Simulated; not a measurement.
# Sc6Os2C8, PBE: a self-consistent calculation at fixed positions

Program: an electronic-structure code (development build), plane waves with its own PAW datasets. The cell is a slab in vacuum. It was generated, and needn't be a real material.

## Input

Lengths are in Å, energies in eV and positions fractional. Keys for the starting density, mixing and convergence are left out.

```yaml
crystal:
  lattice:
    - [8.007245, 0.0, 0.0]
    - [0.237205, -6.534095, 0.0]
    - [0.0, 0.0, 11.531249]
  atoms:
    - { symbol: Sc, position: [0.264254, 0.801211, 0.244477] }
    - { symbol: Sc, position: [0.607627, 0.925408, 0.100382] }
    - { symbol: Sc, position: [0.09851, 0.238614, 0.189826] }
    - { symbol: Sc, position: [0.116972, 0.617367, 0.015329] }
    - { symbol: Sc, position: [0.445028, 0.354432, 0.044834] }
    - { symbol: Sc, position: [0.762038, 0.489309, 0.163215] }
    - { symbol: Os, position: [0.923417, 0.849887, 0.181092] }
    - { symbol: Os, position: [0.289832, 0.97253, 0.022308] }
    - { symbol: C, position: [0.829471, 0.145166, 0.132608] }
    - { symbol: C, position: [0.487601, 0.61295, 0.163068] }
    - { symbol: C, position: [0.383422, 0.687812, 0.061819] }
    - { symbol: C, position: [0.727348, 0.218842, 0.037408] }
    - { symbol: C, position: [0.834953, 0.731098, 0.006116] }
    - { symbol: C, position: [0.475787, 0.046315, 0.28268] }
    - { symbol: C, position: [0.382299, 0.115943, 0.179943] }
    - { symbol: C, position: [0.023851, 0.565369, 0.222821] }
kpoints:
  mp_grid: { grid: [3, 3, 1], shift: [0.0, 0.0, 0.0] }
magnetization:
  spin_polarized: false
scf:
  occupations: { method: fermi_dirac }
  lower_state_search: "off"
hamiltonian:
  pseudopotentials: { kind: paw }
  xc: pbe
basis:
  ecutwfc: 420
```

## Result

- Free energy: -37580.2317 eV per cell, -2348.7645 eV per atom (its zero depends on the PAW datasets)
- Energy extrapolated to zero smearing: -37580.0285 eV per cell
- Valence electrons: 130
- k-points at the start of the run: 5
- Spin: not polarised

Electrons near each atom are the smooth valence density's integral over a sphere (radii in Å: Sc 1.40, Os 1.40, C 1.06). The spheres may overlap, only waves up to 11 Å⁻¹ are summed, and the values aren't ionic charges.

| Atom | Electrons |
|---|---|
| Sc 1 | 9.66 |
| Sc 2 | 9.88 |
| Sc 3 | 9.63 |
| Sc 4 | 9.65 |
| Sc 5 | 9.80 |
| Sc 6 | 9.78 |
| Os 7 | 14.96 |
| Os 8 | 14.91 |
| C 9 | 4.06 |
| C 10 | 3.94 |
| C 11 | 4.08 |
| C 12 | 3.89 |
| C 13 | 3.38 |
| C 14 | 3.69 |
| C 15 | 4.05 |
| C 16 | 3.70 |

Long-wave Fourier components of the smooth valence density, as its integral over the cell times exp(-iG·r), in electrons:

| h k l | d, Å | Re | Im |
|---|---|---|---|
| 0 0 1 | 11.531 | 77.6 | -75.0 |
| 1 0 0 | 8.002 | 1.48 | -12.9 |
| 1 0 1 | 6.574 | -5.76 | -13.9 |
| 1 0 -1 | 6.574 | -2.42 | -1.22 |
| 0 1 0 | 6.534 | 13.4 | 16.8 |
| 0 0 2 | 5.766 | 2.26 | -58.1 |
| 0 1 1 | 5.685 | 15.4 | -0.57 |
| 0 1 -1 | 5.685 | -4.03 | 16.6 |
| 1 1 0 | 5.154 | -3.20 | 0.92 |
| 1 -1 0 | 4.973 | -10.1 | -17.1 |
| 1 1 1 | 4.705 | -4.14 | 5.31 |
| 1 1 -1 | 4.705 | 1.41 | 1.73 |
| 1 0 2 | 4.678 | -7.44 | -8.40 |
| 1 0 -2 | 4.678 | -22.5 | -6.38 |

This state isn't known to be the ground state.
